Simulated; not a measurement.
# Se18Ga12, r2SCAN: a self-consistent calculation at fixed positions

Program: an electronic-structure code (development build), plane waves with its own PAW datasets. The cell is a slab in vacuum. It was generated, and needn't be a real material.

## Input

Lengths are in Å, energies in eV and positions fractional. Keys for the starting density, mixing and convergence are left out.

```yaml
crystal:
  lattice:
    - [6.815573, 0.0, 0.0]
    - [-0.879562, -14.09742, 0.0]
    - [0.0, 0.0, 20.660732]
  atoms:
    - { symbol: Se, position: [0.156819, 0.890513, 0.117144] }
    - { symbol: Se, position: [0.859696, 0.302301, 0.252012] }
    - { symbol: Se, position: [0.572241, 0.692413, 0.382874] }
    - { symbol: Se, position: [0.753086, 0.676358, 0.065112] }
    - { symbol: Se, position: [0.539405, 0.093131, 0.187549] }
    - { symbol: Se, position: [0.266697, 0.500744, 0.32161] }
    - { symbol: Se, position: [0.658136, 0.94202, 0.048254] }
    - { symbol: Se, position: [0.392813, 0.374583, 0.180398] }
    - { symbol: Se, position: [0.109925, 0.767441, 0.293808] }
    - { symbol: Se, position: [0.570047, 0.233923, 0.018384] }
    - { symbol: Se, position: [0.326358, 0.624453, 0.142822] }
    - { symbol: Se, position: [0.05896, 0.038136, 0.273367] }
    - { symbol: Ga, position: [0.733274, 0.527461, 0.011089] }
    - { symbol: Ga, position: [0.499029, 0.927729, 0.134911] }
    - { symbol: Ga, position: [0.237582, 0.337051, 0.285274] }
    - { symbol: Ga, position: [0.086713, 0.744767, 0.068269] }
    - { symbol: Ga, position: [0.914541, 0.137505, 0.192936] }
    - { symbol: Ga, position: [0.613046, 0.571955, 0.340478] }
    - { symbol: Ga, position: [0.258821, 0.460971, 0.090652] }
    - { symbol: Ga, position: [0.963593, 0.864896, 0.230279] }
    - { symbol: Ga, position: [0.717855, 0.295965, 0.361238] }
    - { symbol: Ga, position: [0.355961, 0.203426, 0.112187] }
    - { symbol: Ga, position: [0.065575, 0.617047, 0.230416] }
    - { symbol: Ga, position: [0.788885, 0.004865, 0.383119] }
    - { symbol: Se, position: [0.882669, 0.409492, 0.074882] }
    - { symbol: Se, position: [0.663451, 0.811034, 0.220957] }
    - { symbol: Se, position: [0.35632, 0.230313, 0.349713] }
    - { symbol: Se, position: [0.008879, 0.143829, 0.099036] }
    - { symbol: Se, position: [0.789288, 0.55392, 0.227382] }
    - { symbol: Se, position: [0.462092, 0.97758, 0.356706] }
kpoints:
  mp_grid: { grid: [3, 2, 1], shift: [0.5, 0.0, 0.0] }
magnetization:
  spin_polarized: false
scf:
  occupations: { method: gaussian, width: 0.1441 }
  lower_state_search: "off"
hamiltonian:
  pseudopotentials: { kind: paw }
  xc: r2scan
basis:
  ecutwfc: 500
```

## Result

- Free energy: -144088.2786 eV per cell, -4802.9426 eV per atom (its zero depends on the PAW datasets)
- Energy extrapolated to zero smearing: -144088.1279 eV per cell
- Valence electrons: 444
- k-points at the start of the run: 4
- Spin: not polarised

Electrons near each atom are the smooth valence density's integral over a sphere (radii in Å: Se 1.40, Ga 1.40). The spheres may overlap, only waves up to 11 Å⁻¹ are summed, and the values aren't ionic charges.

| Atom | Electrons |
|---|---|
| Se 1 | 15.08 |
| Se 2 | 14.94 |
| Se 3 | 15.25 |
| Se 4 | 14.95 |
| Se 5 | 14.98 |
| Se 6 | 14.96 |
| Se 7 | 15.07 |
| Se 8 | 15.00 |
| Se 9 | 15.08 |
| Se 10 | 14.74 |
| Se 11 | 14.90 |
| Se 12 | 14.90 |
| Ga 13 | 11.82 |
| Ga 14 | 12.31 |
| Ga 15 | 12.19 |
| Ga 16 | 11.81 |
| Ga 17 | 12.37 |
| Ga 18 | 12.43 |
| Ga 19 | 11.77 |
| Ga 20 | 12.40 |
| Ga 21 | 11.69 |
| Ga 22 | 11.84 |
| Ga 23 | 12.33 |
| Ga 24 | 11.67 |
| Se 25 | 14.84 |
| Se 26 | 15.06 |
| Se 27 | 15.02 |
| Se 28 | 15.24 |
| Se 29 | 15.24 |
| Se 30 | 14.79 |

Long-wave Fourier components of the smooth valence density, as its integral over the cell times exp(-iG·r), in electrons:

| h k l | d, Å | Re | Im |
|---|---|---|---|
| 0 0 1 | 20.661 | 101 | -320 |
| 0 1 0 | 14.097 | -3.86 | -1.61 |
| 0 1 1 | 11.645 | -4.99 | -1.43 |
| 0 1 -1 | 11.645 | -5.49 | 0.90 |
| 0 0 2 | 10.330 | -84.1 | -63.5 |
| 0 1 2 | 8.333 | 3.16 | -8.48 |
| 0 1 -2 | 8.333 | -8.13 | 8.08 |
| 0 2 0 | 7.049 | -0.83 | -9.12 |
| 0 0 3 | 6.887 | 45.1 | -45.6 |
| 1 0 0 | 6.802 | -14.1 | 19.3 |
| 0 2 1 | 6.671 | -5.33 | 2.77 |
| 0 2 -1 | 6.671 | 3.52 | 1.72 |
| 1 0 1 | 6.461 | 9.92 | 9.27 |
| 1 0 -1 | 6.461 | 20.6 | 14.1 |

This state isn't known to be the ground state.
